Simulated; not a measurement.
# Ba2NH, a composed functional: a self-consistent calculation at fixed positions

Program: an electronic-structure code (development build), plane waves with its own PAW datasets. The cell is a crystal's, with a point defect. It was generated, and needn't be a real material.

## Input

Lengths are in Å, energies in eV and positions fractional. Keys for the starting density, mixing and convergence are left out.

```yaml
crystal:
  lattice:
    - [4.158777, 0.012474, -0.03128]
    - [-2.068586, 3.546093, -0.003873]
    - [-0.060276, -2.406447, 6.899606]
  atoms:
    - { symbol: Ba, position: [0.527124, 0.028067, 0.517087] }
    - { symbol: "N", position: [0.176552, 0.435309, 0.71547] }
    - { symbol: Ba, position: [0.77002, 0.547658, 0.295212] }
    - { symbol: H, position: [0.971691, 0.000918, 0.017127] }
kpoints:
  mp_grid: { grid: [5, 5, 3], shift: [0.5, 0.0, 0.5] }
magnetization:
  spin_polarized: false
scf:
  occupations: { method: fermi_dirac }
  lower_state_search: "off"
hamiltonian:
  pseudopotentials: { kind: paw }
  xc: { exchange: { pbe: 0.51, rpw86: 0.49 }, correlation: lyp }
basis:
  ecutwfc: 420
```

## Result

- Free energy: -12340.5202 eV per cell, -3085.1301 eV per atom (its zero depends on the PAW datasets)
- Energy extrapolated to zero smearing: -12340.4763 eV per cell
- Valence electrons: 26
- k-points at the start of the run: 38
- Spin: not polarised

Electrons near each atom are the smooth valence density's integral over a sphere (radii in Å: Ba 1.40, N 1.02, H 0.66). The spheres may overlap, only waves up to 11 Å⁻¹ are summed, and the values aren't ionic charges.

| Atom | Electrons |
|---|---|
| Ba 1 | 7.74 |
| N 2 | 4.40 |
| Ba 3 | 7.64 |
| H 4 | 0.55 |

Long-wave Fourier components of the smooth valence density, as its integral over the cell times exp(-iG·r), in electrons:

| h k l | d, Å | Re | Im |
|---|---|---|---|
| 0 0 1 | 6.886 | -10.0 | -2.00 |
| 1 0 0 | 3.534 | -1.18 | 1.82 |
| 1 -1 0 | 3.531 | -2.99 | -0.30 |
| 0 1 -1 | 3.507 | -4.28 | -0.15 |
| 0 0 2 | 3.443 | -1.89 | -0.18 |
| 1 0 -1 | 3.418 | -2.78 | -1.60 |
| 1 -1 1 | 3.374 | -2.68 | -0.91 |
| 0 1 0 | 3.348 | -2.37 | -0.99 |
| 1 -1 -1 | 2.952 | 10.3 | 1.51 |
| 0 1 -2 | 2.942 | 10.6 | 1.07 |
| 1 0 1 | 2.927 | 9.42 | -0.05 |
| 1 0 -2 | 2.739 | -1.05 | 0.81 |
| 1 -1 2 | 2.695 | 0.50 | 0.29 |
| 0 1 1 | 2.679 | 1.32 | 0.39 |

This state isn't known to be the ground state.
